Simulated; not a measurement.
# Te4Se2La2, a composed functional: a self-consistent calculation at fixed positions

Program: an electronic-structure code (development build), plane waves with its own PAW datasets. The cell is a slab in vacuum. It was generated, and needn't be a real material.

## Input

Lengths are in Å, energies in eV and positions fractional. Keys for the starting density, mixing and convergence are left out.

```yaml
crystal:
  lattice:
    - [4.356413, 0.0, 0.0]
    - [-0.013528, 4.164058, 0.0]
    - [0.0, 0.0, 26.88958232]
  atoms:
    - { symbol: Te, position: [0.777653, 0.617346, 0.67780971] }
    - { symbol: Te, position: [0.269393, 0.505104, 0.54660554] }
    - { symbol: Te, position: [0.760866, 0.039132, 0.54955332] }
    - { symbol: Te, position: [0.271921, 0.084102, 0.68389245] }
    - { symbol: Se, position: [0.769281, 0.409577, 0.34020677] }
    - { symbol: Se, position: [0.282933, 0.98986, 0.42194496] }
    - { symbol: La, position: [0.732074, 0.4394, 0.44831451] }
    - { symbol: La, position: [0.260488, 0.906271, 0.31610755] }
kpoints:
  mp_grid: { grid: [4, 4, 1], shift: [0.5, 0.0, 0.0] }
magnetization:
  spin_polarized: false
scf:
  occupations: { method: fermi_dirac }
  lower_state_search: "off"
hamiltonian:
  pseudopotentials: { kind: paw }
  xc: { exchange: { pbe: 0.48, slater: 0.52 }, correlation: lyp }
efield:
  axis: 3
  dipole_correction: true
basis:
  ecutwfc: 420
```

## Result

- Free energy: -50518.7295 eV per cell, -6314.8412 eV per atom (its zero depends on the PAW datasets)
- Energy extrapolated to zero smearing: -50518.6337 eV per cell
- Valence electrons: 118
- k-points at the start of the run: 8
- Spin: not polarised

Electrons near each atom are the smooth valence density's integral over a sphere (radii in Å: Te 1.40, Se 1.40, La 1.40). The spheres may overlap, only waves up to 11 Å⁻¹ are summed, and the values aren't ionic charges.

| Atom | Electrons |
|---|---|
| Te 1 | 14.00 |
| Te 2 | 14.11 |
| Te 3 | 14.10 |
| Te 4 | 14.00 |
| Se 5 | 15.12 |
| Se 6 | 15.16 |
| La 7 | 8.23 |
| La 8 | 8.20 |

Long-wave Fourier components of the smooth valence density, as the integral over the cell of the density times exp(-iG·r), in electrons:

| h k l | d, Å | Re | Im |
|---|---|---|---|
| 0 0 1 | 26.890 | -80.9 | 3.98 |
| 0 0 2 | 13.445 | 8.90 | -0.13 |
| 0 0 3 | 8.963 | 27.6 | -6.51 |
| 0 0 4 | 6.722 | -8.28 | 3.28 |
| 0 0 5 | 5.378 | -22.9 | 12.2 |
| 0 0 6 | 4.482 | 17.9 | -26.6 |
| 1 0 0 | 4.356 | -2.50 | 0.22 |
| 1 0 1 | 4.300 | 4.04 | 1.28 |
| 1 0 -1 | 4.300 | 1.51 | -0.19 |
| 0 1 0 | 4.164 | 2.41 | -5.64 |
| 1 0 2 | 4.144 | -2.50 | -4.68 |
| 1 0 -2 | 4.144 | -3.79 | -1.45 |
| 0 1 1 | 4.115 | -6.15 | 7.04 |
| 0 1 -1 | 4.115 | 1.99 | 3.18 |

This state isn't known to be the ground state.
